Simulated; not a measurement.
# O4PrClBi2, PBE: a self-consistent calculation at fixed positions

Program: an electronic-structure code (development build), plane waves with its own PAW datasets. The cell matches entry 1526486 of the Crystallography Open Database, at 0.998 times its volume per atom.

## Input

Lengths are in Å, energies in eV and positions fractional. Keys for the starting density, mixing and convergence are left out.

```yaml
crystal:
  lattice:
    - [3.91513, 0.0, 0.0]
    - [0.0, 3.91513, 0.0]
    - [0.0, 0.0, 8.994488]
  atoms:
    - { symbol: O, position: [0.5, 0.0, 0.839] }
    - { symbol: O, position: [0.0, 0.5, 0.839] }
    - { symbol: O, position: [0.5, 0.0, 0.161] }
    - { symbol: O, position: [0.0, 0.5, 0.161] }
    - { symbol: Pr, position: [0.0, 0.0, 0.0] }
    - { symbol: Cl, position: [0.0, 0.0, 0.5] }
    - { symbol: Bi, position: [0.5, 0.5, 0.7151] }
    - { symbol: Bi, position: [0.5, 0.5, 0.2849] }
kpoints:
  mp_grid: { grid: [5, 5, 2], shift: [0.0, 0.0, 0.5] }
magnetization:
  spin_polarized: false
scf:
  occupations: { method: fermi_dirac }
  lower_state_search: "off"
hamiltonian:
  pseudopotentials: { kind: paw }
  xc: pbe
basis:
  ecutwfc: 420
```

## Result

- Free energy: -35082.1547 eV per cell, -4385.2693 eV per atom (its zero depends on the PAW datasets)
- Energy extrapolated to zero smearing: -35081.9118 eV per cell
- Valence electrons: 74
- k-points at the start of the run: 6
- Spin: not polarised

Electrons near each atom are the smooth valence density's integral over a sphere (radii in Å: O 0.95, Pr 1.40, Cl 1.28, Bi 1.40). The spheres may overlap, only waves up to 11 Å⁻¹ are summed, and the values aren't ionic charges.

| Atom | Electrons |
|---|---|
| O 1 | 5.68 |
| O 2 | 5.68 |
| O 3 | 5.68 |
| O 4 | 5.68 |
| Pr 5 | 10.45 |
| Cl 6 | 6.19 |
| Bi 7 | 12.71 |
| Bi 8 | 12.71 |

Long-wave Fourier components of the smooth valence density, as its integral over the cell times exp(-iG·r), in electrons:

| h k l | d, Å | Re | Im |
|---|---|---|---|
| 0 0 1 | 8.995 | 11.5 | 0.00 |
| 0 0 2 | 4.497 | -15.0 | 0.00 |
| 0 1 0 | 3.915 | -7.22 | 0.00 |
| 1 0 0 | 3.915 | -7.22 | 0.00 |
| 0 1 1 | 3.590 | 6.77 | 0.00 |
| 0 1 -1 | 3.590 | 6.77 | 0.00 |
| 1 0 1 | 3.590 | 6.77 | 0.00 |
| 1 0 -1 | 3.590 | 6.77 | 0.00 |
| 0 0 3 | 2.998 | -6.34 | 0.00 |
| 0 1 2 | 2.953 | 22.9 | 0.00 |
| 0 1 -2 | 2.953 | 22.9 | 0.00 |
| 1 0 2 | 2.953 | 22.9 | 0.00 |
| 1 0 -2 | 2.953 | 22.9 | 0.00 |
| 1 1 0 | 2.768 | 5.35 | 0.00 |

This state isn't known to be the ground state.
